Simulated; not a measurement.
# V4Eu2, PBE with spin-orbit coupling: a self-consistent calculation at fixed positions

Program: an electronic-structure code (development build), plane waves with its own PAW datasets. The cell is a known structure type with other elements put in, at an estimated volume. It was generated, and needn't be a real material.

## Input

Lengths are in Å, energies in eV and positions fractional. Keys for the starting density, mixing and convergence are left out.

```yaml
crystal:
  lattice:
    - [0.0, 3.966269, 3.966269]
    - [3.966269, 0.0, 3.966269]
    - [3.966269, 3.966269, 0.0]
  atoms:
    - { symbol: V, position: [0.625, 0.625, 0.625], spin: 2, spin_axis: [0.70711, 0.70711, 0.0] }
    - { symbol: V, position: [0.125, 0.625, 0.625], spin: -2, spin_axis: [0.70711, 0.70711, 0.0] }
    - { symbol: V, position: [0.625, 0.625, 0.125], spin: 2, spin_axis: [0.70711, 0.70711, 0.0] }
    - { symbol: V, position: [0.625, 0.125, 0.625], spin: -2, spin_axis: [0.70711, 0.70711, 0.0] }
    - { symbol: Eu, position: [0.0, 0.0, 0.0], spin: 7, spin_axis: [0.70711, 0.70711, 0.0] }
    - { symbol: Eu, position: [0.25, 0.25, 0.25], spin: -7, spin_axis: [0.70711, 0.70711, 0.0] }
kpoints:
  mp_grid: { grid: [4, 4, 4], shift: [0.0, 0.0, 0.0] }
magnetization:
  noncollinear: true
  spin_orbit: true
scf:
  occupations: { method: fermi_dirac }
hamiltonian:
  pseudopotentials: { kind: paw_fr }
  xc: pbe
basis:
  ecutwfc: 420
```

## Result

- Free energy: -29198.0814 eV per cell, -4866.3469 eV per atom (its zero depends on the PAW datasets)
- Energy extrapolated to zero smearing: -29197.8291 eV per cell
- Valence electrons: 86
- k-points at the start of the run: 26
- Spin: spinor wavefunctions
- Total spin moment of the cell: about (0.0, 0.0, 0.0) μB

Electrons near each atom are the smooth valence density's integral over a sphere (radii in Å: V 1.40, Eu 1.40). The spheres may overlap, only waves up to 11 Å⁻¹ are summed, and the values aren't ionic charges. The spin moments are the program's own, under a smooth weight round each atom that overlaps its neighbours', so an atom can show some of a neighbour's spin and they needn't add up to the total.

| Atom | Electrons | Spin moment (x, y, z), μB |
|---|---|---|
| V 1 | 12.05 | 1.06, 1.06, 0.01 |
| V 2 | 12.05 | -1.06, -1.06, 0.00 |
| V 3 | 12.05 | 1.06, 1.06, -0.01 |
| V 4 | 12.05 | -1.06, -1.06, 0.00 |
| Eu 5 | 14.88 | 4.38, 4.38, 0.00 |
| Eu 6 | 14.88 | -4.38, -4.38, 0.00 |

Long-wave Fourier components of the smooth valence density, as its integral over the cell times exp(-iG·r), in electrons:

| h k l | d, Å | Re | Im |
|---|---|---|---|
| 0 0 1 | 4.580 | -2.03 | 2.02 |
| 0 1 0 | 4.580 | -2.02 | 2.03 |
| 1 0 0 | 4.580 | -2.02 | 2.03 |
| 1 1 1 | 4.580 | -2.03 | -2.02 |
| 0 1 -1 | 2.805 | 18.2 | -0.01 |
| 1 0 -1 | 2.805 | 18.2 | -0.01 |
| 1 1 2 | 2.805 | 18.2 | 0.00 |
| 1 2 1 | 2.805 | 18.2 | -0.01 |
| 1 -1 0 | 2.805 | 18.2 | 0.00 |
| 2 1 1 | 2.805 | 18.2 | -0.01 |
| 0 1 2 | 2.392 | 17.3 | 17.4 |
| 0 2 1 | 2.392 | 17.4 | 17.4 |
| 1 0 2 | 2.392 | 17.3 | 17.4 |
| 1 1 -1 | 2.392 | 17.3 | -17.3 |

This state isn't known to be the ground state.
